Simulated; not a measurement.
# Sn2Ni6, a composed functional: a self-consistent calculation at fixed positions

Program: an electronic-structure code (development build), plane waves with its own PAW datasets. The cell is a known structure type with other elements put in, then strained and with its atoms displaced. It was generated, and needn't be a real material.

## Input

Lengths are in Å, energies in eV and positions fractional. Keys for the starting density, mixing and convergence are left out.

```yaml
crystal:
  lattice:
    - [5.476432, -0.102747, -0.029159]
    - [-2.827198, 4.713041, 0.038255]
    - [-0.0234, 0.021939, 4.501181]
  atoms:
    - { symbol: Sn, position: [0.297731, 0.68182, 0.323388] }
    - { symbol: Sn, position: [0.653268, 0.368888, 0.733055] }
    - { symbol: Ni, position: [0.907006, 0.696376, 0.218861] }
    - { symbol: Ni, position: [0.09199, 0.8136, 0.739804] }
    - { symbol: Ni, position: [0.387936, 0.199508, 0.294931] }
    - { symbol: Ni, position: [0.121669, 0.278017, 0.781404] }
    - { symbol: Ni, position: [0.836667, 0.201124, 0.284205] }
    - { symbol: Ni, position: [0.642043, 0.815406, 0.707835] }
kpoints:
  mp_grid: { grid: [2, 2, 3], shift: [0, 0, 0] }
magnetization:
  spin_polarized: false
scf:
  occupations: { method: gaussian, width: 0.154 }
hamiltonian:
  pseudopotentials: { kind: paw }
  xc: { exchange: pbe, correlation: pbe, exx: { coeff: 0.135 } }
basis:
  ecutwfc: 420
```

## Result

The hybrid ran on the mesh above. Its free energy and density were then corrected to a 4×4×4 mesh, by adding the change that a PBE run showed between the two meshes.

- Free energy: -47082.1990 eV per cell, -5885.2749 eV per atom (its zero depends on the PAW datasets)
- Valence electrons: 136
- k-points at the start of the run: 8
- Spin: not polarised

Electrons near each atom are the smooth valence density's integral over a sphere (radii in Å: Sn 1.40, Ni 1.38). The spheres may overlap, only waves up to 11 Å⁻¹ are summed, and the values aren't ionic charges.

| Atom | Electrons |
|---|---|
| Sn 1 | 12.59 |
| Sn 2 | 12.53 |
| Ni 3 | 17.91 |
| Ni 4 | 17.92 |
| Ni 5 | 17.73 |
| Ni 6 | 17.53 |
| Ni 7 | 17.69 |
| Ni 8 | 17.72 |

Long-wave Fourier components of the smooth valence density, as its integral over the cell times exp(-iG·r), in electrons:

| h k l | d, Å | Re | Im |
|---|---|---|---|
| 1 -1 0 | 4.799 | 2.35 | -10.0 |
| 0 1 0 | 4.659 | 2.42 | 0.22 |
| 1 0 0 | 4.643 | 14.9 | 3.32 |
| 0 0 1 | 4.501 | -12.7 | 1.44 |
| 1 -1 -1 | 3.306 | 16.1 | -19.4 |
| 1 -1 1 | 3.260 | -7.61 | 13.1 |
| 0 1 1 | 3.253 | -14.7 | 1.45 |
| 1 0 -1 | 3.238 | 6.13 | -2.14 |
| 1 0 1 | 3.226 | 11.9 | 2.33 |
| 0 1 -1 | 3.221 | 8.36 | -2.60 |
| 1 -2 0 | 2.746 | -10.2 | 5.15 |
| 2 -1 0 | 2.737 | -10.5 | -7.57 |
| 1 1 0 | 2.659 | -6.38 | 7.62 |
| 2 -2 0 | 2.400 | -48.7 | -4.48 |

This state isn't known to be the ground state.
